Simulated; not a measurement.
# Mo2Se4, B3LYP: a self-consistent calculation at fixed positions

Program: an electronic-structure code (development build), plane waves with its own PAW datasets. The cell is a known structure type with other elements put in, then strained and with its atoms displaced. It was generated, and needn't be a real material.

## Input

Lengths are in Å, energies in eV and positions fractional. Keys for the starting density, mixing and convergence are left out.

```yaml
crystal:
  lattice:
    - [1.603054, 2.795311, 0.077755]
    - [-1.678702, 2.838987, 0.223176]
    - [-0.577583, 0.690073, 13.803175]
  atoms:
    - { symbol: Mo, position: [0.266578, 0.412465, 0.244885] }
    - { symbol: Mo, position: [0.686384, 0.712034, 0.754336] }
    - { symbol: Se, position: [0.274682, 0.319414, 0.629951] }
    - { symbol: Se, position: [0.648481, 0.683707, 0.123891] }
    - { symbol: Se, position: [0.322143, 0.341231, 0.887954] }
    - { symbol: Se, position: [0.674005, 0.666945, 0.36806] }
kpoints:
  mp_grid: { grid: [4, 4, 1], shift: [0, 0, 0] }
magnetization:
  spin_polarized: false
scf:
  occupations: { method: fermi_dirac }
hamiltonian:
  pseudopotentials: { kind: paw }
  xc: b3lyp
basis:
  ecutwfc: 420
```

## Result

The hybrid ran on the mesh above. Its free energy and density were then corrected to a 6×6×2 mesh, by adding the change that a BLYP run showed between the two meshes.

- Free energy: -31852.9340 eV per cell, -5308.8223 eV per atom (its zero depends on the PAW datasets)
- Valence electrons: 92
- k-points at the start of the run: 10
- Spin: not polarised

Electrons near each atom are the smooth valence density's integral over a sphere (radii in Å: Mo 1.40, Se 1.40). The spheres may overlap, only waves up to 11 Å⁻¹ are summed, and the values aren't ionic charges.

| Atom | Electrons |
|---|---|
| Mo 1 | 12.89 |
| Mo 2 | 12.72 |
| Se 3 | 15.25 |
| Se 4 | 15.30 |
| Se 5 | 15.07 |
| Se 6 | 15.22 |

Long-wave Fourier components of the smooth valence density, as its integral over the cell times exp(-iG·r), in electrons:

| h k l | d, Å | Re | Im |
|---|---|---|---|
| 0 0 1 | 13.709 | 2.59 | -0.99 |
| 0 0 2 | 6.855 | -24.1 | -0.33 |
| 0 0 3 | 4.570 | 2.84 | 2.19 |
| 0 0 4 | 3.427 | -28.9 | 3.02 |
| 0 1 1 | 2.864 | 14.3 | 5.02 |
| 0 1 0 | 2.852 | -27.7 | 3.66 |
| 1 1 0 | 2.806 | -33.7 | -0.91 |
| 1 1 1 | 2.805 | -10.4 | -2.30 |
| 1 0 0 | 2.802 | -20.7 | -2.56 |
| 0 1 2 | 2.758 | 6.53 | -6.40 |
| 1 0 -1 | 2.757 | -16.2 | -2.14 |
| 0 0 5 | 2.742 | -3.47 | 3.55 |
| 1 0 1 | 2.734 | 8.95 | 1.31 |
| 0 1 -1 | 2.725 | -16.0 | -3.67 |

This state isn't known to be the ground state.
